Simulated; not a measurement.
# Y2Ta2F8, r2SCAN: a self-consistent calculation at fixed positions

Program: an electronic-structure code (development build), plane waves with its own PAW datasets. The cell is a known structure type with other elements put in, then strained and with its atoms displaced. It was generated, and needn't be a real material.

## Input

Lengths are in Å, energies in eV and positions fractional. Keys for the starting density, mixing and convergence are left out.

```yaml
crystal:
  lattice:
    - [5.76777, -0.007035, -0.024313]
    - [-0.007247, 5.798004, 0.029194]
    - [-0.648007, 0.027957, 5.423498]
  atoms:
    - { symbol: "Y", position: [0.222646, 0.763267, 0.992947] }
    - { symbol: "Y", position: [0.785483, 0.224348, 0.036279] }
    - { symbol: Ta, position: [0.264624, 0.332908, 0.542524] }
    - { symbol: Ta, position: [0.735969, 0.725446, 0.450604] }
    - { symbol: F, position: [0.46919, 0.492905, 0.290145] }
    - { symbol: F, position: [0.05305, 0.451079, 0.744719] }
    - { symbol: F, position: [0.533585, 0.540349, 0.71508] }
    - { symbol: F, position: [0.997903, 0.553471, 0.263797] }
    - { symbol: F, position: [0.070753, 0.027873, 0.320577] }
    - { symbol: F, position: [0.363373, 0.045156, 0.731159] }
    - { symbol: F, position: [0.958081, 0.931432, 0.793009] }
    - { symbol: F, position: [0.549718, 0.939682, 0.23996] }
kpoints:
  mp_grid: { grid: [3, 3, 4], shift: [0.5, 0.0, 0.5] }
magnetization:
  spin_polarized: false
scf:
  occupations: { method: fermi_dirac, width: 0.0336 }
  lower_state_search: "off"
hamiltonian:
  pseudopotentials: { kind: paw }
  xc: r2scan
basis:
  ecutwfc: 500
```

## Result

- Free energy: -34089.1041 eV per cell, -2840.7587 eV per atom (its zero depends on the PAW datasets)
- Energy extrapolated to zero smearing: -34089.0838 eV per cell
- Valence electrons: 104
- k-points at the start of the run: 18
- Spin: not polarised

Electrons near each atom are the smooth valence density's integral over a sphere (radii in Å: Y 1.40, Ta 1.40, F 0.96). The spheres may overlap, only waves up to 11 Å⁻¹ are summed, and the values aren't ionic charges.

| Atom | Electrons |
|---|---|
| Y 1 | 8.88 |
| Y 2 | 8.70 |
| Ta 3 | 11.51 |
| Ta 4 | 11.26 |
| F 5 | 6.79 |
| F 6 | 6.84 |
| F 7 | 6.77 |
| F 8 | 6.77 |
| F 9 | 6.72 |
| F 10 | 6.78 |
| F 11 | 6.79 |
| F 12 | 6.82 |

Long-wave Fourier components of the smooth valence density, as its integral over the cell times exp(-iG·r), in electrons:

| h k l | d, Å | Re | Im |
|---|---|---|---|
| 0 1 0 | 5.798 | -5.24 | 5.02 |
| 1 0 0 | 5.724 | 3.07 | -5.99 |
| 0 0 1 | 5.420 | -8.57 | -1.55 |
| 1 0 -1 | 4.202 | -3.55 | 0.29 |
| 1 -1 0 | 4.076 | 9.75 | 2.25 |
| 1 1 0 | 4.071 | -3.69 | 0.48 |
| 0 1 1 | 3.979 | 14.2 | -0.20 |
| 0 1 -1 | 3.940 | 3.65 | 1.18 |
| 1 0 1 | 3.715 | 13.7 | 3.74 |
| 1 -1 -1 | 3.417 | -30.6 | -4.68 |
| 1 1 -1 | 3.388 | 21.9 | 0.62 |
| 1 1 1 | 3.136 | 19.6 | 0.60 |
| 1 -1 1 | 3.119 | -22.0 | 2.96 |
| 0 2 0 | 2.899 | 16.4 | 3.51 |

This state isn't known to be the ground state.
